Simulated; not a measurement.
# Sr2GaTaO5, r2SCAN: a self-consistent calculation at fixed positions

Program: an electronic-structure code (development build), plane waves with its own PAW datasets. The cell is a crystal's, with a point defect. It was generated, and needn't be a real material.

## Input

Lengths are in Å, energies in eV and positions fractional. Keys for the starting density, mixing and convergence are left out.

```yaml
crystal:
  lattice:
    - [0.000461, 5.644971, -0.03269]
    - [5.653168, 0.000461, -0.015137]
    - [2.837531, 2.845861, -4.005349]
  atoms:
    - { symbol: Sr, position: [0.779204, 0.224313, 0.519262] }
    - { symbol: Sr, position: [0.258737, 0.790061, 0.516032] }
    - { symbol: Ga, position: [0.01159, 0.00129, 0.039158] }
    - { symbol: Ta, position: [0.527321, 0.522226, 0.000612] }
    - { symbol: O, position: [0.251323, 0.200848, 0.55117] }
    - { symbol: O, position: [0.759583, 0.782619, 0.474426] }
    - { symbol: O, position: [0.247063, 0.224746, 0.031565] }
    - { symbol: O, position: [0.278707, 0.779984, 0.039859] }
    - { symbol: O, position: [0.734752, 0.191885, 0.030744] }
kpoints:
  mp_grid: { grid: [4, 4, 5], shift: [0.5, 0.0, 0.0] }
magnetization:
  spin_polarized: false
scf:
  occupations: { method: gaussian, width: 0.0167 }
  lower_state_search: "off"
hamiltonian:
  pseudopotentials: { kind: paw }
  xc: r2scan
total_charge: -1
basis:
  ecutwfc: 500
```

## Result

- Free energy: -23684.0811 eV per cell, -2631.5646 eV per atom (its zero depends on the PAW datasets)
- Energy extrapolated to zero smearing: -23684.0803 eV per cell
- Valence electrons: 77
- k-points at the start of the run: 40
- Spin: not polarised

Electrons near each atom are the smooth valence density's integral over a sphere (radii in Å: Sr 1.40, Ga 1.40, Ta 1.40, O 0.95). The spheres may overlap, only waves up to 11 Å⁻¹ are summed, and the values aren't ionic charges.

| Atom | Electrons |
|---|---|
| Sr 1 | 8.10 |
| Sr 2 | 8.14 |
| Ga 3 | 13.73 |
| Ta 4 | 11.25 |
| O 5 | 5.75 |
| O 6 | 5.85 |
| O 7 | 5.81 |
| O 8 | 5.77 |
| O 9 | 5.77 |

Long-wave Fourier components of the smooth valence density, as its integral over the cell times exp(-iG·r), in electrons:

| h k l | d, Å | Re | Im |
|---|---|---|---|
| 1 0 1 | 4.630 | -0.30 | -6.35 |
| 0 1 1 | 4.621 | 1.31 | -6.65 |
| 0 1 0 | 4.598 | 10.9 | -3.75 |
| 1 0 0 | 4.580 | 1.38 | -4.47 |
| 1 1 1 | 3.995 | 20.1 | -4.77 |
| 1 -1 0 | 3.994 | 12.1 | -0.44 |
| 0 0 1 | 3.981 | 11.5 | -3.66 |
| 1 1 2 | 2.837 | 15.3 | -10.7 |
| 0 2 1 | 2.827 | 18.7 | -5.71 |
| 1 -1 1 | 2.826 | 10.9 | -1.59 |
| 2 0 1 | 2.822 | 17.7 | -6.22 |
| 1 -1 -1 | 2.813 | 10.0 | 1.11 |
| 1 1 0 | 2.803 | 17.7 | -4.46 |
| 1 2 2 | 2.416 | 9.12 | -0.92 |

This state isn't known to be the ground state.
